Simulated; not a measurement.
# W2Al2B2, r2SCAN with spin-orbit coupling: a self-consistent calculation at fixed positions

Program: an electronic-structure code (development build), plane waves with its own PAW datasets. The cell matches entry 4343329 of the Crystallography Open Database, at 1.035 times its volume per atom.

## Input

Lengths are in Å, energies in eV and positions fractional. Keys for the starting density, mixing and convergence are left out.

```yaml
crystal:
  lattice:
    - [3.238679, 0.0, 0.0]
    - [1.61934, -7.033476, 0.0]
    - [0.0, 0.0, -3.137926]
  atoms:
    - { symbol: W, position: [0.91002, 0.17996, 0.75] }
    - { symbol: W, position: [0.08998, 0.82004, 0.25] }
    - { symbol: Al, position: [0.30058, 0.39884, 0.25] }
    - { symbol: Al, position: [0.69942, 0.60116, 0.75] }
    - { symbol: B, position: [0.4645, 0.071, 0.25] }
    - { symbol: B, position: [0.5355, 0.929, 0.75] }
kpoints:
  mp_grid: { grid: [6, 3, 6], shift: [0.5, 0.5, 0.5] }
magnetization:
  noncollinear: true
  spin_orbit: true
scf:
  occupations: { method: gaussian, width: 0.1124 }
hamiltonian:
  pseudopotentials: { kind: paw_fr }
  xc: r2scan
basis:
  ecutwfc: 500
```

## Result

- Free energy: -22141.5900 eV per cell, -3690.2650 eV per atom (its zero depends on the PAW datasets)
- Energy extrapolated to zero smearing: -22141.5844 eV per cell
- Valence electrons: 40
- k-points at the start of the run: 27
- Spin: spinor wavefunctions, with every site's spin moment under 0.01 μB

Electrons near each atom are the smooth valence density's integral over a sphere (radii in Å: W 1.40, Al 1.40, B 1.15). The spheres may overlap, only waves up to 11 Å⁻¹ are summed, and the values aren't ionic charges.

| Atom | Electrons |
|---|---|
| W 1 | 12.69 |
| W 2 | 12.69 |
| Al 3 | 2.53 |
| Al 4 | 2.53 |
| B 5 | 3.24 |
| B 6 | 3.24 |

Long-wave Fourier components of the smooth valence density, as its integral over the cell times exp(-iG·r), in electrons:

| h k l | d, Å | Re | Im |
|---|---|---|---|
| 0 1 0 | 7.034 | 11.5 | 0.00 |
| 0 2 0 | 3.517 | -8.41 | 0.00 |
| 1 0 0 | 3.156 | 9.90 | 0.00 |
| 1 1 0 | 3.156 | 9.90 | 0.00 |
| 0 1 1 | 2.866 | 11.0 | 0.00 |
| 0 1 -1 | 2.866 | -11.0 | 0.00 |
| 1 2 0 | 2.665 | -2.94 | 0.00 |
| 1 -1 0 | 2.665 | -2.94 | 0.00 |
| 0 3 0 | 2.345 | -9.54 | 0.00 |
| 0 2 1 | 2.341 | 6.71 | 0.00 |
| 0 2 -1 | 2.341 | -6.71 | 0.00 |
| 1 0 1 | 2.225 | -5.36 | 0.00 |
| 1 0 -1 | 2.225 | 5.36 | 0.00 |
| 1 1 1 | 2.225 | 5.36 | 0.00 |

This state isn't known to be the ground state.
